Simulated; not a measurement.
# Ba2Hg2Ge2Se8, PBE: a self-consistent calculation at fixed positions

Program: an electronic-structure code (development build), plane waves with its own PAW datasets. The cell is strained, with displaced atoms. It was generated, and needn't be a real material.

## Input

Lengths are in Å, energies in eV and positions fractional. Keys for the starting density, mixing and convergence are left out.

```yaml
crystal:
  lattice:
    - [-11.162303, 0.047403, 0.116799]
    - [-0.011451, -5.49829, 3.32797]
    - [-0.057919, 5.514737, 3.355115]
  atoms:
    - { symbol: Ba, position: [0.994738, 0.005244, 0.016102] }
    - { symbol: Ba, position: [0.498182, 0.997557, 0.996054] }
    - { symbol: Hg, position: [0.7515, 0.612756, 0.25583] }
    - { symbol: Hg, position: [0.246702, 0.257914, 0.604314] }
    - { symbol: Ge, position: [0.75518, 0.253264, 0.692249] }
    - { symbol: Ge, position: [0.251991, 0.701512, 0.2661] }
    - { symbol: Se, position: [0.417081, 0.921438, 0.464638] }
    - { symbol: Se, position: [0.583172, 0.456081, 0.921668] }
    - { symbol: Se, position: [0.075474, 0.9339, 0.46951] }
    - { symbol: Se, position: [0.906298, 0.45125, 0.91074] }
    - { symbol: Se, position: [0.748591, 0.881148, 0.691974] }
    - { symbol: Se, position: [0.24886, 0.690328, 0.894264] }
    - { symbol: Se, position: [0.759083, 0.183398, 0.299768] }
    - { symbol: Se, position: [0.244933, 0.308011, 0.178802] }
kpoints:
  mp_grid: { grid: [2, 3, 3], shift: [0.5, 0.5, 0.0] }
magnetization:
  spin_polarized: false
scf:
  occupations: { method: fermi_dirac }
  lower_state_search: "off"
hamiltonian:
  pseudopotentials: { kind: paw }
  xc: pbe
basis:
  ecutwfc: 420
```

## Result

- Free energy: -91879.5458 eV per cell, -6562.8247 eV per atom (its zero depends on the PAW datasets)
- Energy extrapolated to zero smearing: -91879.5457 eV per cell
- Valence electrons: 216
- k-points at the start of the run: 9
- Spin: not polarised

Electrons near each atom are the smooth valence density's integral over a sphere (radii in Å: Ba 1.40, Hg 1.40, Ge 1.40, Se 1.40). The spheres may overlap, only waves up to 11 Å⁻¹ are summed, and the values aren't ionic charges.

| Atom | Electrons |
|---|---|
| Ba 1 | 7.35 |
| Ba 2 | 7.33 |
| Hg 3 | 18.60 |
| Hg 4 | 18.59 |
| Ge 5 | 13.28 |
| Ge 6 | 13.16 |
| Se 7 | 15.07 |
| Se 8 | 15.05 |
| Se 9 | 15.02 |
| Se 10 | 15.19 |
| Se 11 | 15.09 |
| Se 12 | 15.11 |
| Se 13 | 15.06 |
| Se 14 | 15.06 |

Long-wave Fourier components of the smooth valence density, as its integral over the cell times exp(-iG·r), in electrons:

| h k l | d, Å | Re | Im |
|---|---|---|---|
| 1 0 0 | 11.160 | 2.00 | 1.72 |
| 0 0 1 | 5.725 | -1.21 | -3.87 |
| 0 1 0 | 5.700 | 0.40 | -5.80 |
| 2 0 0 | 5.580 | -73.4 | 3.10 |
| 0 1 -1 | 5.506 | -54.4 | 0.11 |
| 1 0 1 | 5.140 | -11.4 | 8.49 |
| 1 1 0 | 5.104 | 10.1 | -11.6 |
| 1 -1 0 | 5.049 | -7.61 | -5.27 |
| 1 0 -1 | 5.048 | 8.20 | 9.87 |
| 1 -1 1 | 4.955 | -17.0 | -2.31 |
| 1 1 -1 | 4.922 | 18.0 | 1.81 |
| 2 0 1 | 4.041 | 17.8 | 12.3 |
| 2 1 0 | 4.015 | 22.5 | 12.0 |
| 2 -1 0 | 3.961 | 22.2 | -10.8 |

This state isn't known to be the ground state.
